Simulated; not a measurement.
# Pt3Ca3As3, r2SCAN: a self-consistent calculation at fixed positions

Program: an electronic-structure code (development build), plane waves with its own PAW datasets. The cell is a known structure type with other elements put in, at an estimated volume. It was generated, and needn't be a real material.

## Input

Lengths are in Å, energies in eV and positions fractional. Keys for the starting density, mixing and convergence are left out.

```yaml
crystal:
  lattice:
    - [7.113768, 0.0, 0.0]
    - [-3.556884, 6.160707, 0.0]
    - [0.0, 0.0, 4.216517]
  atoms:
    - { symbol: Pt, position: [0.2492, 0.0, 0.0] }
    - { symbol: Pt, position: [0.7508, 0.7508, 0.0] }
    - { symbol: Pt, position: [0.0, 0.2492, 0.0] }
    - { symbol: Ca, position: [0.5854, 0.0, 0.5] }
    - { symbol: Ca, position: [0.4146, 0.4146, 0.5] }
    - { symbol: Ca, position: [0.0, 0.5854, 0.5] }
    - { symbol: As, position: [0.3333, 0.6667, 0.0] }
    - { symbol: As, position: [0.6667, 0.3333, 0.0] }
    - { symbol: As, position: [0.0, 0.0, 0.5] }
kpoints:
  mp_grid: { grid: [3, 3, 4], shift: [0.0, 0.0, 0.0] }
magnetization:
  spin_polarized: false
scf:
  occupations: { method: fermi_dirac, width: 0.0382 }
  lower_state_search: "off"
hamiltonian:
  pseudopotentials: { kind: paw }
  xc: r2scan
basis:
  ecutwfc: 500
```

## Result

- Free energy: -57678.1106 eV per cell, -6408.6790 eV per atom (its zero depends on the PAW datasets)
- Energy extrapolated to zero smearing: -57678.0900 eV per cell
- Valence electrons: 129
- k-points at the start of the run: 12
- Spin: not polarised

Electrons near each atom are the smooth valence density's integral over a sphere (radii in Å: Pt 1.40, Ca 1.40, As 1.40). The spheres may overlap, only waves up to 11 Å⁻¹ are summed, and the values aren't ionic charges.

| Atom | Electrons |
|---|---|
| Pt 1 | 16.90 |
| Pt 2 | 16.90 |
| Pt 3 | 16.90 |
| Ca 4 | 8.48 |
| Ca 5 | 8.48 |
| Ca 6 | 8.48 |
| As 7 | 14.16 |
| As 8 | 14.16 |
| As 9 | 14.06 |

Long-wave Fourier components of the smooth valence density, as the integral over the cell of the density times exp(-iG·r), in electrons:

| h k l | d, Å | Re | Im |
|---|---|---|---|
| 1 0 0 | 6.161 | 9.94 | 0.00 |
| 0 1 0 | 6.161 | 9.94 | 0.00 |
| 1 -1 0 | 6.161 | 9.93 | 0.00 |
| 0 0 1 | 4.216 | 32.3 | 0.00 |
| 1 1 0 | 3.557 | 13.1 | -12.8 |
| 2 -1 0 | 3.557 | 13.1 | 12.8 |
| 1 -2 0 | 3.557 | 13.1 | -12.8 |
| 0 1 1 | 3.480 | -5.05 | 0.00 |
| 0 1 -1 | 3.480 | -5.05 | 0.00 |
| 1 0 1 | 3.480 | -5.05 | 0.00 |
| 1 0 -1 | 3.480 | -5.05 | 0.00 |
| 1 -1 1 | 3.480 | -5.07 | 0.00 |
| 1 -1 -1 | 3.480 | -5.07 | 0.00 |
| 2 0 0 | 3.080 | -0.18 | 0.00 |

This state isn't known to be the ground state.
